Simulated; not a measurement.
# Ba2Hg2Ge2Se8, PBE: a self-consistent calculation at fixed positions

Program: an electronic-structure code (development build), plane waves with its own PAW datasets. The cell is strained, with displaced atoms. It was generated, and needn't be a real material.

## Input

Lengths are in Å, energies in eV and positions fractional. Keys for the starting density, mixing and convergence are left out.

```yaml
crystal:
  lattice:
    - [-11.160052, -0.06251, -0.127298]
    - [0.007164, -5.309776, 3.01695]
    - [0.068442, 5.441813, 3.234874]
  atoms:
    - { symbol: Ba, position: [0.996852, 0.997134, 0.03353] }
    - { symbol: Ba, position: [0.505285, 0.01666, 0.037819] }
    - { symbol: Hg, position: [0.754439, 0.6403, 0.291602] }
    - { symbol: Hg, position: [0.248567, 0.272085, 0.579104] }
    - { symbol: Ge, position: [0.746878, 0.297073, 0.709051] }
    - { symbol: Ge, position: [0.233544, 0.659732, 0.230858] }
    - { symbol: Se, position: [0.403864, 0.918139, 0.462984] }
    - { symbol: Se, position: [0.582033, 0.404631, 0.905741] }
    - { symbol: Se, position: [0.083111, 0.906048, 0.454034] }
    - { symbol: Se, position: [0.922677, 0.47571, 0.926295] }
    - { symbol: Se, position: [0.744891, 0.867473, 0.687492] }
    - { symbol: Se, position: [0.244651, 0.708105, 0.870082] }
    - { symbol: Se, position: [0.75158, 0.186061, 0.305679] }
    - { symbol: Se, position: [0.235933, 0.271107, 0.159652] }
kpoints:
  mp_grid: { grid: [2, 4, 4], shift: [0.5, 0.5, 0.0] }
magnetization:
  spin_polarized: false
scf:
  occupations: { method: methfessel_paxton, width: 0.1078 }
  lower_state_search: "off"
hamiltonian:
  pseudopotentials: { kind: paw }
  xc: pbe
basis:
  ecutwfc: 420
```

## Result

- Free energy: -91876.5567 eV per cell, -6562.6112 eV per atom (its zero depends on the PAW datasets)
- Energy extrapolated to zero smearing: -91876.5567 eV per cell
- Valence electrons: 216
- k-points at the start of the run: 16
- Spin: not polarised

Electrons near each atom are the smooth valence density's integral over a sphere (radii in Å: Ba 1.40, Hg 1.40, Ge 1.40, Se 1.40). The spheres may overlap, only waves up to 11 Å⁻¹ are summed, and the values aren't ionic charges.

| Atom | Electrons |
|---|---|
| Ba 1 | 7.43 |
| Ba 2 | 7.39 |
| Hg 3 | 18.79 |
| Hg 4 | 18.76 |
| Ge 5 | 13.37 |
| Ge 6 | 13.36 |
| Se 7 | 15.07 |
| Se 8 | 15.24 |
| Se 9 | 15.16 |
| Se 10 | 15.11 |
| Se 11 | 15.39 |
| Se 12 | 15.20 |
| Se 13 | 15.16 |
| Se 14 | 15.28 |

Long-wave Fourier components of the smooth valence density, as its integral over the cell times exp(-iG·r), in electrons:

| h k l | d, Å | Re | Im |
|---|---|---|---|
| 1 0 0 | 11.157 | 4.30 | -1.06 |
| 2 0 0 | 5.579 | -73.5 | -6.03 |
| 0 0 1 | 5.500 | -3.57 | -6.63 |
| 0 1 -1 | 5.372 | -43.7 | 1.55 |
| 0 1 0 | 5.306 | -1.69 | -3.78 |
| 1 0 -1 | 4.984 | 12.5 | 9.90 |
| 1 0 1 | 4.883 | -9.14 | 0.06 |
| 1 1 -1 | 4.860 | 16.9 | -0.31 |
| 1 -1 1 | 4.820 | -17.4 | -6.67 |
| 1 -1 0 | 4.819 | -10.1 | -16.2 |
| 1 1 0 | 4.765 | 3.24 | -2.42 |
| 2 0 -1 | 3.968 | 24.0 | -13.1 |
| 2 1 -1 | 3.890 | -16.2 | -2.46 |
| 2 -1 0 | 3.873 | 23.0 | -7.19 |

This state isn't known to be the ground state.
